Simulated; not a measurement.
# PtTi, RPBE: a self-consistent calculation at fixed positions

Program: an electronic-structure code (development build), plane waves with its own PAW datasets. The cell is a known structure type with other elements put in, at an estimated volume. It was generated, and needn't be a real material.

## Input

Lengths are in Å, energies in eV and positions fractional. Keys for the starting density, mixing and convergence are left out.

```yaml
crystal:
  lattice:
    - [2.756119, 0.0, 0.0]
    - [0.0, 2.756119, 0.0]
    - [0.0, 0.0, 3.872053]
  atoms:
    - { symbol: Pt, position: [0.0, 0.0, 0.0] }
    - { symbol: Ti, position: [0.5, 0.5, 0.5] }
kpoints:
  mp_grid: { grid: [6, 6, 5], shift: [0.0, 0.0, 0.5] }
magnetization:
  spin_polarized: false
scf:
  occupations: { method: fermi_dirac, width: 0.0318 }
  lower_state_search: "off"
hamiltonian:
  pseudopotentials: { kind: paw }
  xc: rpbe
basis:
  ecutwfc: 420
```

## Result

- Free energy: -15042.4785 eV per cell, -7521.2392 eV per atom (its zero depends on the PAW datasets)
- Energy extrapolated to zero smearing: -15042.4735 eV per cell
- Valence electrons: 30
- k-points at the start of the run: 30
- Spin: not polarised

Electrons near each atom are the smooth valence density's integral over a sphere (radii in Å: Pt 1.40, Ti 1.40). The spheres may overlap, only waves up to 11 Å⁻¹ are summed, and the values aren't ionic charges.

| Atom | Electrons |
|---|---|
| Pt 1 | 17.25 |
| Ti 2 | 11.19 |

Long-wave Fourier components of the smooth valence density, as the integral over the cell of the density times exp(-iG·r), in electrons:

| h k l | d, Å | Re | Im |
|---|---|---|---|
| 0 0 1 | 3.872 | 4.41 | 0.00 |
| 0 1 0 | 2.756 | 3.19 | 0.00 |
| 1 0 0 | 2.756 | 3.19 | 0.00 |
| 0 1 1 | 2.245 | 13.1 | 0.00 |
| 0 1 -1 | 2.245 | 13.1 | 0.00 |
| 1 0 1 | 2.245 | 13.1 | 0.00 |
| 1 0 -1 | 2.245 | 13.1 | 0.00 |
| 1 1 0 | 1.949 | 10.7 | 0.00 |
| 1 -1 0 | 1.949 | 10.7 | 0.00 |
| 0 0 2 | 1.936 | 10.6 | 0.00 |
| 1 1 1 | 1.741 | 0.87 | 0.00 |
| 1 1 -1 | 1.741 | 0.87 | 0.00 |
| 1 -1 1 | 1.741 | 0.87 | 0.00 |
| 1 -1 -1 | 1.741 | 0.87 | 0.00 |

This state isn't known to be the ground state.
